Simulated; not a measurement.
# Be2Na5ZnS, r2SCAN: a self-consistent calculation at fixed positions

Program: an electronic-structure code (development build), plane waves with its own PAW datasets. The cell is a known structure type with other elements put in, then strained and with its atoms displaced. It was generated, and needn't be a real material.

## Input

Lengths are in Å, energies in eV and positions fractional. Keys for the starting density, mixing and convergence are left out.

```yaml
crystal:
  lattice:
    - [4.551676, 0.115095, 0.068708]
    - [0.115095, 4.627018, 0.040818]
    - [0.123703, 0.07349, 8.757248]
  atoms:
    - { symbol: Be, position: [0.004485, 0.996147, 0.226136] }
    - { symbol: Be, position: [0.006595, 0.030705, 0.775256] }
    - { symbol: Na, position: [0.513497, 0.007305, 0.255437] }
    - { symbol: Na, position: [0.979988, 0.522289, 0.273989] }
    - { symbol: Na, position: [0.490611, 0.999812, 0.741963] }
    - { symbol: Na, position: [0.006252, 0.499291, 0.739981] }
    - { symbol: Zn, position: [0.990032, 0.015272, 0.998884] }
    - { symbol: Na, position: [0.993078, 0.995136, 0.503708] }
    - { symbol: S, position: [0.502431, 0.495159, 0.501032] }
kpoints:
  mp_grid: { grid: [4, 4, 2], shift: [0.0, 0.0, 0.5] }
magnetization:
  spin_polarized: false
scf:
  occupations: { method: methfessel_paxton, width: 0.0763 }
  lower_state_search: "off"
hamiltonian:
  pseudopotentials: { kind: paw }
  xc: r2scan
basis:
  ecutwfc: 500
```

## Result

- Free energy: -11855.1578 eV per cell, -1317.2398 eV per atom (its zero depends on the PAW datasets)
- Energy extrapolated to zero smearing: -11855.1578 eV per cell
- Valence electrons: 67
- k-points at the start of the run: 16
- Spin: not polarised

Electrons near each atom are the smooth valence density's integral over a sphere (radii in Å: Be 1.31, Na 1.40, Zn 1.40, S 1.32). The spheres may overlap, only waves up to 11 Å⁻¹ are summed, and the values aren't ionic charges.

| Atom | Electrons |
|---|---|
| Be 1 | 2.00 |
| Be 2 | 2.06 |
| Na 3 | 8.46 |
| Na 4 | 8.44 |
| Na 5 | 8.47 |
| Na 6 | 8.45 |
| Zn 7 | 11.46 |
| Na 8 | 8.46 |
| S 9 | 5.20 |

Long-wave Fourier components of the smooth valence density, as its integral over the cell times exp(-iG·r), in electrons:

| h k l | d, Å | Re | Im |
|---|---|---|---|
| 0 0 1 | 8.754 | -4.60 | 0.39 |
| 0 1 0 | 4.622 | 15.9 | -0.40 |
| 1 0 0 | 4.546 | 15.8 | 1.80 |
| 0 0 2 | 4.377 | -9.98 | 0.81 |
| 0 1 1 | 4.115 | 8.54 | -1.14 |
| 1 0 1 | 4.082 | 7.98 | 0.41 |
| 0 1 -1 | 4.060 | 6.60 | -1.27 |
| 1 0 -1 | 3.988 | 3.33 | -0.24 |
| 1 1 0 | 3.325 | -7.08 | 0.93 |
| 0 1 2 | 3.204 | 10.6 | -2.69 |
| 1 0 2 | 3.199 | 11.1 | 1.42 |
| 1 -1 0 | 3.163 | -7.27 | -0.23 |
| 0 1 -2 | 3.153 | 10.9 | 0.32 |
| 1 1 1 | 3.142 | 2.42 | -0.76 |

This state isn't known to be the ground state.
